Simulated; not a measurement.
# Ge2Au2Mg2As, PBE with spin-orbit coupling: a self-consistent calculation at fixed positions

Program: an electronic-structure code (development build), plane waves with its own PAW datasets. The cell is a crystal's, with a point defect. It was generated, and needn't be a real material.

## Input

Lengths are in Å, energies in eV and positions fractional. Keys for the starting density, mixing and convergence are left out.

```yaml
crystal:
  lattice:
    - [-3.325608, 0.016401, 3.28076]
    - [3.23213, 0.024417, 3.187282]
    - [0.008017, 6.399829, 0.040818]
  atoms:
    - { symbol: Ge, position: [0.986817, 0.032385, 0.041377] }
    - { symbol: Ge, position: [0.495942, 0.480533, 0.47731] }
    - { symbol: Au, position: [0.001915, 0.49749, 0.255383] }
    - { symbol: Au, position: [0.447284, 0.015312, 0.748471] }
    - { symbol: Mg, position: [0.962301, 0.000154, 0.508827] }
    - { symbol: Mg, position: [0.488383, 0.479042, 0.975807] }
    - { symbol: As, position: [0.42803, 0.050753, 0.270198] }
kpoints:
  mp_grid: { grid: [4, 4, 3], shift: [0.5, 0.0, 0.5] }
magnetization:
  noncollinear: true
  spin_orbit: true
scf:
  occupations: { method: gaussian, width: 0.0165 }
hamiltonian:
  pseudopotentials: { kind: paw_fr }
  xc: pbe
basis:
  ecutwfc: 420
```

## Result

- Free energy: -43667.5464 eV per cell, -6238.2209 eV per atom (its zero depends on the PAW datasets)
- Energy extrapolated to zero smearing: -43667.5460 eV per cell
- Valence electrons: 101
- k-points at the start of the run: 24
- Spin: spinor wavefunctions, with every site's spin moment under 0.01 μB

Electrons near each atom are the smooth valence density's integral over a sphere (radii in Å: Ge 1.40, Au 1.40, Mg 1.40, As 1.40). The spheres may overlap, only waves up to 11 Å⁻¹ are summed, and the values aren't ionic charges.

| Atom | Electrons |
|---|---|
| Ge 1 | 12.90 |
| Ge 2 | 12.95 |
| Au 3 | 18.02 |
| Au 4 | 17.91 |
| Mg 5 | 9.00 |
| Mg 6 | 8.97 |
| As 7 | 14.23 |

Long-wave Fourier components of the smooth valence density, as its integral over the cell times exp(-iG·r), in electrons:

| h k l | d, Å | Re | Im |
|---|---|---|---|
| 0 0 1 | 6.399 | -2.82 | -16.6 |
| 1 0 0 | 4.671 | -10.6 | -8.62 |
| 0 1 0 | 4.539 | 11.6 | -10.4 |
| 1 0 1 | 3.786 | 6.52 | -19.3 |
| 1 0 -1 | 3.760 | 7.31 | 18.2 |
| 0 1 1 | 3.721 | 1.49 | 13.4 |
| 0 1 -1 | 3.683 | 7.45 | -16.0 |
| 1 -1 0 | 3.278 | 2.54 | -9.18 |
| 1 1 0 | 3.233 | -0.90 | -0.87 |
| 0 0 2 | 3.200 | -2.39 | 2.49 |
| 1 -1 -1 | 2.921 | 2.21 | -3.43 |
| 1 -1 1 | 2.914 | -0.38 | 8.10 |
| 1 1 1 | 2.900 | 2.36 | 5.20 |
| 1 1 -1 | 2.871 | 0.60 | -9.98 |

This state isn't known to be the ground state.
